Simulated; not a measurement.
# Tl7, PBEsol: a self-consistent calculation at fixed positions

Program: an electronic-structure code (development build), plane waves with its own PAW datasets. The cell is a crystal's, with a point defect. It was generated, and needn't be a real material.

## Input

Lengths are in Å, energies in eV and positions fractional. Keys for the starting density, mixing and convergence are left out.

```yaml
crystal:
  lattice:
    - [1.795963, 3.235286, -5.756152]
    - [-3.607521, 6.040191, -0.238022]
    - [1.776404, 2.784609, 5.505896]
  atoms:
    - { symbol: Tl, position: [0.008466, 0.182316, 0.325018] }
    - { symbol: Tl, position: [0.070065, 0.630049, 0.317544] }
    - { symbol: Tl, position: [0.548568, 0.66889, 0.767033] }
    - { symbol: Tl, position: [0.477786, 0.262132, 0.26758] }
    - { symbol: Tl, position: [0.43315, 0.856882, 0.181028] }
    - { symbol: Tl, position: [0.90357, 0.321056, 0.764619] }
    - { symbol: Tl, position: [0.017974, 0.760317, 0.748184] }
kpoints:
  mp_grid: { grid: [4, 3, 4], shift: [0.0, 0.5, 0.5] }
magnetization:
  spin_polarized: false
scf:
  occupations: { method: cold, width: 0.0353 }
  lower_state_search: "off"
hamiltonian:
  pseudopotentials: { kind: paw }
  xc: pbesol
basis:
  ecutwfc: 420
```

## Result

- Free energy: -79068.5598 eV per cell, -11295.5085 eV per atom (its zero depends on the PAW datasets)
- Energy extrapolated to zero smearing: -79068.5600 eV per cell
- Valence electrons: 91
- k-points at the start of the run: 24
- Spin: not polarised

Electrons near each atom are the smooth valence density's integral over a sphere (radii in Å: Tl 1.40). The spheres may overlap, only waves up to 11 Å⁻¹ are summed, and the values aren't ionic charges.

| Atom | Electrons |
|---|---|
| Tl 1 | 11.21 |
| Tl 2 | 11.20 |
| Tl 3 | 11.24 |
| Tl 4 | 11.20 |
| Tl 5 | 11.21 |
| Tl 6 | 11.24 |
| Tl 7 | 11.21 |

Long-wave Fourier components of the smooth valence density, as its integral over the cell times exp(-iG·r), in electrons:

| h k l | d, Å | Re | Im |
|---|---|---|---|
| 0 1 0 | 6.181 | -6.36 | 6.29 |
| 1 0 -1 | 5.617 | 5.90 | -8.81 |
| 1 0 0 | 5.498 | 9.04 | -2.82 |
| 1 1 0 | 5.490 | 2.95 | -9.81 |
| 0 0 1 | 5.296 | -3.82 | -7.37 |
| 0 1 1 | 5.134 | -11.5 | -5.41 |
| 1 1 -1 | 4.238 | -11.3 | -13.6 |
| 1 -1 -1 | 4.081 | 0.41 | -5.91 |
| 1 1 1 | 3.492 | 8.11 | 0.73 |
| 1 -1 0 | 3.423 | -10.4 | 1.43 |
| 1 2 0 | 3.418 | -5.89 | -9.55 |
| 0 1 -1 | 3.416 | 13.0 | 12.7 |
| 2 1 -1 | 3.300 | 7.80 | -0.49 |
| 0 2 1 | 3.287 | -2.72 | 6.14 |

This state isn't known to be the ground state.
